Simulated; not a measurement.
# Ir4In2Sr4, r2SCAN: a self-consistent calculation at fixed positions

Program: an electronic-structure code (development build), plane waves with its own PAW datasets. The cell is a known structure type with other elements put in, then strained and with its atoms displaced. It was generated, and needn't be a real material.

## Input

Lengths are in Å, energies in eV and positions fractional. Keys for the starting density, mixing and convergence are left out.

```yaml
crystal:
  lattice:
    - [4.948616, 3.034164, -0.014148]
    - [4.810386, -2.797211, -0.020588]
    - [1.825333, 0.034965, -8.15438]
  atoms:
    - { symbol: Ir, position: [0.256793, 0.003563, 0.990542] }
    - { symbol: Ir, position: [0.995959, 0.713518, 0.533587] }
    - { symbol: Ir, position: [0.755934, 0.999357, 0.030847] }
    - { symbol: Ir, position: [0.015336, 0.275051, 0.470103] }
    - { symbol: In, position: [0.095999, 0.913096, 0.735599] }
    - { symbol: In, position: [0.842366, 0.136025, 0.264246] }
    - { symbol: Sr, position: [0.463933, 0.266654, 0.611329] }
    - { symbol: Sr, position: [0.783714, 0.495819, 0.840334] }
    - { symbol: Sr, position: [0.508414, 0.779983, 0.351278] }
    - { symbol: Sr, position: [0.200473, 0.496184, 0.149107] }
kpoints:
  mp_grid: { grid: [4, 4, 3], shift: [0.0, 0.5, 0.5] }
magnetization:
  spin_polarized: false
scf:
  occupations: { method: fermi_dirac, width: 0.0843 }
  lower_state_search: "off"
hamiltonian:
  pseudopotentials: { kind: paw }
  xc: r2scan
basis:
  ecutwfc: 500
```

## Result

- Free energy: -73240.9527 eV per cell, -7324.0953 eV per atom (its zero depends on the PAW datasets)
- Energy extrapolated to zero smearing: -73240.8752 eV per cell
- Valence electrons: 134
- k-points at the start of the run: 24
- Spin: not polarised

Electrons near each atom are the smooth valence density's integral over a sphere (radii in Å: Ir 1.40, In 1.40, Sr 1.40). The spheres may overlap, only waves up to 11 Å⁻¹ are summed, and the values aren't ionic charges.

| Atom | Electrons |
|---|---|
| Ir 1 | 15.91 |
| Ir 2 | 16.17 |
| Ir 3 | 16.05 |
| Ir 4 | 16.17 |
| In 5 | 11.82 |
| In 6 | 11.86 |
| Sr 7 | 8.20 |
| Sr 8 | 8.17 |
| Sr 9 | 8.16 |
| Sr 10 | 8.19 |

Long-wave Fourier components of the smooth valence density, as its integral over the cell times exp(-iG·r), in electrons:

| h k l | d, Å | Re | Im |
|---|---|---|---|
| 0 0 1 | 8.148 | -3.79 | -2.85 |
| 1 0 0 | 5.076 | 32.0 | 0.74 |
| 0 1 0 | 4.866 | 24.5 | -3.32 |
| 1 1 0 | 4.754 | 6.74 | 0.72 |
| 1 1 1 | 4.571 | 5.33 | 0.12 |
| 1 0 1 | 4.552 | -9.09 | 4.87 |
| 0 1 1 | 4.408 | 14.1 | -0.56 |
| 1 0 -1 | 4.100 | -23.4 | -2.39 |
| 0 0 2 | 4.074 | 24.0 | -4.39 |
| 0 1 -1 | 3.980 | 29.1 | 2.72 |
| 1 1 -1 | 3.759 | 2.47 | -2.24 |
| 1 1 2 | 3.501 | 13.4 | 1.68 |
| 1 0 2 | 3.374 | 1.85 | -6.35 |
| 0 1 2 | 3.318 | 8.65 | -1.99 |

This state isn't known to be the ground state.
